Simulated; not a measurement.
# CsCd4As3, r2SCAN: a self-consistent calculation at fixed positions

Program: an electronic-structure code (development build), plane waves with its own PAW datasets. The cell is strained, with displaced atoms. It was generated, and needn't be a real material.

## Input

Lengths are in Å, energies in eV and positions fractional. Keys for the starting density, mixing and convergence are left out.

```yaml
crystal:
  lattice:
    - [4.455221, -0.027707, -0.167387]
    - [-0.027707, 4.536843, -0.057894]
    - [-0.401336, -0.13881, 11.022105]
  atoms:
    - { symbol: Cs, position: [0.98061, 0.019478, 0.502724] }
    - { symbol: Cd, position: [0.928069, 0.532705, 0.171384] }
    - { symbol: Cd, position: [0.46736, 0.952299, 0.171957] }
    - { symbol: Cd, position: [0.988506, 0.482373, 0.844775] }
    - { symbol: Cd, position: [0.509417, 0.000425, 0.828855] }
    - { symbol: As, position: [0.476136, 0.480568, 0.278717] }
    - { symbol: As, position: [0.499033, 0.489534, 0.718352] }
    - { symbol: As, position: [0.960124, 0.02256, 0.005818] }
kpoints:
  mp_grid: { grid: [4, 4, 2], shift: [0.5, 0.0, 0.0] }
magnetization:
  spin_polarized: false
scf:
  occupations: { method: fermi_dirac, width: 0.0508 }
  lower_state_search: "off"
hamiltonian:
  pseudopotentials: { kind: paw }
  xc: r2scan
basis:
  ecutwfc: 500
```

## Result

- Free energy: -53354.3266 eV per cell, -6669.2908 eV per atom (its zero depends on the PAW datasets)
- Energy extrapolated to zero smearing: -53354.3266 eV per cell
- Valence electrons: 134
- k-points at the start of the run: 16
- Spin: not polarised

Electrons near each atom are the smooth valence density's integral over a sphere (radii in Å: Cs 1.40, Cd 1.40, As 1.40). The spheres may overlap, only waves up to 11 Å⁻¹ are summed, and the values aren't ionic charges.

| Atom | Electrons |
|---|---|
| Cs 1 | 6.67 |
| Cd 2 | 18.85 |
| Cd 3 | 18.83 |
| Cd 4 | 18.77 |
| Cd 5 | 18.81 |
| As 6 | 14.30 |
| As 7 | 14.21 |
| As 8 | 14.11 |

Long-wave Fourier components of the smooth valence density, as its integral over the cell times exp(-iG·r), in electrons:

| h k l | d, Å | Re | Im |
|---|---|---|---|
| 0 0 1 | 10.996 | 39.2 | -1.49 |
| 0 0 2 | 5.498 | -40.5 | 0.11 |
| 0 1 0 | 4.535 | -7.68 | 1.61 |
| 1 0 0 | 4.446 | -8.94 | 7.72 |
| 1 0 -1 | 4.232 | 12.4 | 5.76 |
| 0 1 -1 | 4.232 | 2.35 | 1.23 |
| 0 1 1 | 4.155 | 18.0 | 2.89 |
| 1 0 1 | 4.019 | 12.1 | 5.42 |
| 0 0 3 | 3.666 | -40.3 | 4.09 |
| 1 0 -2 | 3.590 | 37.1 | 0.34 |
| 0 1 -2 | 3.544 | 25.4 | -2.10 |
| 0 1 2 | 3.455 | 40.2 | -5.00 |
| 1 0 2 | 3.338 | 39.0 | 3.72 |
| 1 -1 0 | 3.197 | -18.9 | -1.40 |

This state isn't known to be the ground state.
